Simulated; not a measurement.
# BaHP2O8, a composed functional: a self-consistent calculation at fixed positions

Program: an electronic-structure code (development build), plane waves with its own PAW datasets. The cell is a known structure type with other elements put in, at an estimated volume. It was generated, and needn't be a real material.

## Input

Lengths are in Å, energies in eV and positions fractional. Keys for the starting density, mixing and convergence are left out.

```yaml
crystal:
  lattice:
    - [3.972408, 2.552336, 0.0]
    - [3.972408, -2.552336, 0.0]
    - [0.629935, 0.0, -7.536342]
  atoms:
    - { symbol: Ba, position: [0.0, 0.0, 0.0] }
    - { symbol: H, position: [0.0, 0.0, 0.5] }
    - { symbol: P, position: [0.6294, 0.6294, 0.7101] }
    - { symbol: P, position: [0.3706, 0.3706, 0.2899] }
    - { symbol: O, position: [0.2852, 0.7632, 0.6877] }
    - { symbol: O, position: [0.2368, 0.7148, 0.3123] }
    - { symbol: O, position: [0.7148, 0.2368, 0.3123] }
    - { symbol: O, position: [0.7632, 0.2852, 0.6877] }
    - { symbol: O, position: [0.7652, 0.7652, 0.5608] }
    - { symbol: O, position: [0.2348, 0.2348, 0.4392] }
    - { symbol: O, position: [0.6862, 0.6862, 0.8878] }
    - { symbol: O, position: [0.3138, 0.3138, 0.1122] }
kpoints:
  mp_grid: { grid: [4, 4, 3], shift: [0.5, 0.5, 0.5] }
magnetization:
  spin_polarized: false
scf:
  occupations: { method: fermi_dirac, width: 0.0183 }
  lower_state_search: "off"
hamiltonian:
  pseudopotentials: { kind: paw }
  xc: { exchange: { slater: 0.58, b88: 0.42 }, correlation: vwn5 }
basis:
  ecutwfc: 420
```

## Result

- Free energy: -11907.5290 eV per cell, -992.2941 eV per atom (its zero depends on the PAW datasets)
- Energy extrapolated to zero smearing: -11907.5163 eV per cell
- Valence electrons: 69
- k-points at the start of the run: 16
- Spin: not polarised

Electrons near each atom are the smooth valence density's integral over a sphere (radii in Å: Ba 1.40, H 0.66, P 1.39, O 0.95). The spheres may overlap, only waves up to 11 Å⁻¹ are summed, and the values aren't ionic charges.

| Atom | Electrons |
|---|---|
| Ba 1 | 7.37 |
| H 2 | 0.26 |
| P 3 | 10.96 |
| P 4 | 10.96 |
| O 5 | 5.81 |
| O 6 | 5.81 |
| O 7 | 5.81 |
| O 8 | 5.81 |
| O 9 | 5.74 |
| O 10 | 5.74 |
| O 11 | 5.94 |
| O 12 | 5.94 |

Long-wave Fourier components of the smooth valence density, as its integral over the cell times exp(-iG·r), in electrons:

| h k l | d, Å | Re | Im |
|---|---|---|---|
| 0 0 1 | 7.536 | -5.47 | 0.00 |
| 0 1 0 | 4.290 | -2.07 | 0.00 |
| 1 0 0 | 4.290 | -2.07 | 0.00 |
| 1 1 0 | 3.959 | 7.81 | 0.00 |
| 0 1 1 | 3.803 | -11.5 | 0.00 |
| 1 0 1 | 3.803 | -11.5 | 0.00 |
| 0 0 2 | 3.768 | -4.04 | 0.00 |
| 0 1 -1 | 3.658 | 14.6 | 0.00 |
| 1 0 -1 | 3.658 | 14.6 | 0.00 |
| 1 1 1 | 3.631 | 14.3 | 0.00 |
| 1 1 -1 | 3.390 | -12.4 | 0.00 |
| 0 1 2 | 2.897 | 5.17 | 0.00 |
| 1 0 2 | 2.897 | 5.17 | 0.00 |
| 1 1 2 | 2.850 | -12.8 | 0.00 |

This state isn't known to be the ground state.
